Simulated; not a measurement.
# I2Tm2O2, a composed functional: a self-consistent calculation at fixed positions

Program: an electronic-structure code (development build), plane waves with its own PAW datasets. The cell matches entry 2310429 of the Crystallography Open Database, at 1.033 times its volume per atom.

## Input

Lengths are in Å, energies in eV and positions fractional. Keys for the starting density, mixing and convergence are left out.

```yaml
crystal:
  lattice:
    - [3.9297063, 0.0, 0.0]
    - [0.0, 3.9297063, 0.0]
    - [0.0, 0.0, 9.26670645]
  atoms:
    - { symbol: I, position: [0.0, 0.5, 0.68] }
    - { symbol: I, position: [0.5, 0.0, 0.32] }
    - { symbol: Tm, position: [0.0, 0.5, 0.125], spin: 2.0 }
    - { symbol: Tm, position: [0.5, 0.0, 0.875], spin: -2.0 }
    - { symbol: O, position: [0.0, 0.0, 0.0] }
    - { symbol: O, position: [0.5, 0.5, 0.0] }
kpoints:
  mp_grid: { grid: [5, 5, 2], shift: [0, 0, 0] }
magnetization:
  spin_polarized: true
scf:
  occupations: { method: fermi_dirac }
hamiltonian:
  pseudopotentials: { kind: paw }
  xc:
    exchange: pbe
    correlation: pbe
    exx: { coeff: 0.28, omega: 0.134 }
basis:
  ecutwfc: 420
```

## Result

- Free energy: -42003.7623 eV per cell, -7000.6271 eV per atom (its zero depends on the PAW datasets)
- Energy extrapolated to zero smearing: -42003.7623 eV per cell
- Valence electrons: 92
- k-points at the start of the run: 12
- Spin: collinear
- Total spin moment of the cell: about 0.0 μB

Electrons near each atom are the smooth valence density's integral over a sphere (radii in Å: I 1.40, Tm 1.40, O 0.95). The spheres may overlap, only waves up to 11 Å⁻¹ are summed, and the values aren't ionic charges. The spin moments are the program's own, from other spheres that don't overlap.

| Atom | Electrons | Spin moment, μB |
|---|---|---|
| I 1 | 15.15 | 0.00 |
| I 2 | 15.15 | 0.00 |
| Tm 3 | 20.66 | 1.98 |
| Tm 4 | 20.66 | -1.98 |
| O 5 | 5.76 | 0.00 |
| O 6 | 5.76 | 0.00 |

Long-wave Fourier components of the smooth valence density, as its integral over the cell times exp(-iG·r), in electrons:

| h k l | d, Å | Re | Im |
|---|---|---|---|
| 0 0 1 | 9.267 | 28.9 | 0.00 |
| 0 0 2 | 4.633 | -6.00 | 0.00 |
| 0 1 1 | 3.618 | 0.00 | 2.88 |
| 0 1 -1 | 3.618 | 0.00 | -2.88 |
| 1 0 1 | 3.618 | 0.00 | -2.88 |
| 1 0 -1 | 3.618 | 0.00 | 2.89 |
| 0 0 3 | 3.089 | 7.00 | 0.00 |
| 0 1 2 | 2.997 | 0.00 | 46.7 |
| 0 1 -2 | 2.997 | 0.00 | -46.7 |
| 1 0 2 | 2.997 | 0.00 | -46.6 |
| 1 0 -2 | 2.997 | 0.00 | 46.7 |
| 1 1 0 | 2.779 | -39.8 | 0.00 |
| 1 -1 0 | 2.779 | -39.8 | 0.00 |
| 1 1 1 | 2.662 | -4.33 | 0.00 |

This state isn't known to be the ground state. An open f shell has many self-consistent states, and a run often ends in a higher one.
